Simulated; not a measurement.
# F6Rb2KCr, a composed functional: a self-consistent calculation at fixed positions

Program: an electronic-structure code (development build), plane waves with its own PAW datasets. The cell is strained, with displaced atoms. It was generated, and needn't be a real material.

## Input

Lengths are in Å, energies in eV and positions fractional. Keys for the starting density, mixing and convergence are left out.

```yaml
crystal:
  lattice:
    - [0.002476, 4.463982, 4.450155]
    - [4.648054, -0.066688, 4.519319]
    - [4.629619, 4.514711, -0.048253]
  atoms:
    - { symbol: F, position: [0.788511, 0.205153, 0.225143] }
    - { symbol: F, position: [0.229801, 0.769865, 0.220882] }
    - { symbol: F, position: [0.213144, 0.777686, 0.789781] }
    - { symbol: F, position: [0.771872, 0.222468, 0.778317] }
    - { symbol: F, position: [0.218745, 0.219983, 0.779849] }
    - { symbol: F, position: [0.788498, 0.782906, 0.221616] }
    - { symbol: Rb, position: [0.252649, 0.25058, 0.229808] }
    - { symbol: Rb, position: [0.742772, 0.743124, 0.757878] }
    - { symbol: K, position: [0.485782, 0.512208, 0.497152] }
    - { symbol: Cr, position: [0.006024, 0.002918, 0.991082] }
kpoints:
  mp_grid: { grid: [4, 4, 4], shift: [0.5, 0.5, 0.0] }
magnetization:
  spin_polarized: false
scf:
  occupations: { method: fermi_dirac }
  lower_state_search: "off"
hamiltonian:
  pseudopotentials: { kind: paw }
  xc: { exchange: r2scan, correlation: pbesol }
basis:
  ecutwfc: 500
```

## Result

- Free energy: -16379.8507 eV per cell, -1637.9851 eV per atom (its zero depends on the PAW datasets)
- Energy extrapolated to zero smearing: -16379.6477 eV per cell
- Valence electrons: 83
- k-points at the start of the run: 32
- Spin: not polarised

Electrons near each atom are the smooth valence density's integral over a sphere (radii in Å: F 0.96, Rb 1.40, K 1.40, Cr 1.40). The spheres may overlap, only waves up to 11 Å⁻¹ are summed, and the values aren't ionic charges.

| Atom | Electrons |
|---|---|
| F 1 | 6.72 |
| F 2 | 6.73 |
| F 3 | 6.73 |
| F 4 | 6.73 |
| F 5 | 6.74 |
| F 6 | 6.73 |
| Rb 7 | 7.44 |
| Rb 8 | 7.44 |
| K 9 | 7.90 |
| Cr 10 | 13.57 |

Long-wave Fourier components of the smooth valence density, as its integral over the cell times exp(-iG·r), in electrons:

| h k l | d, Å | Re | Im |
|---|---|---|---|
| 0 1 0 | 5.320 | 11.9 | 0.52 |
| 0 0 1 | 5.292 | 13.2 | 0.40 |
| 1 1 1 | 5.215 | 11.9 | -0.31 |
| 1 0 0 | 5.211 | 11.9 | -1.14 |
| 0 1 1 | 4.638 | 19.8 | -0.61 |
| 1 0 1 | 4.521 | 19.1 | -0.73 |
| 1 1 0 | 4.508 | 19.7 | 0.30 |
| 1 -1 0 | 3.243 | 14.2 | 1.44 |
| 1 2 1 | 3.240 | 14.7 | 0.83 |
| 0 1 -1 | 3.235 | 13.9 | -0.42 |
| 1 1 2 | 3.232 | 14.0 | 1.55 |
| 1 0 -1 | 3.225 | 14.5 | -1.07 |
| 2 1 1 | 3.152 | 13.8 | 1.44 |
| 0 2 1 | 2.796 | 0.69 | 0.41 |

This state isn't known to be the ground state.
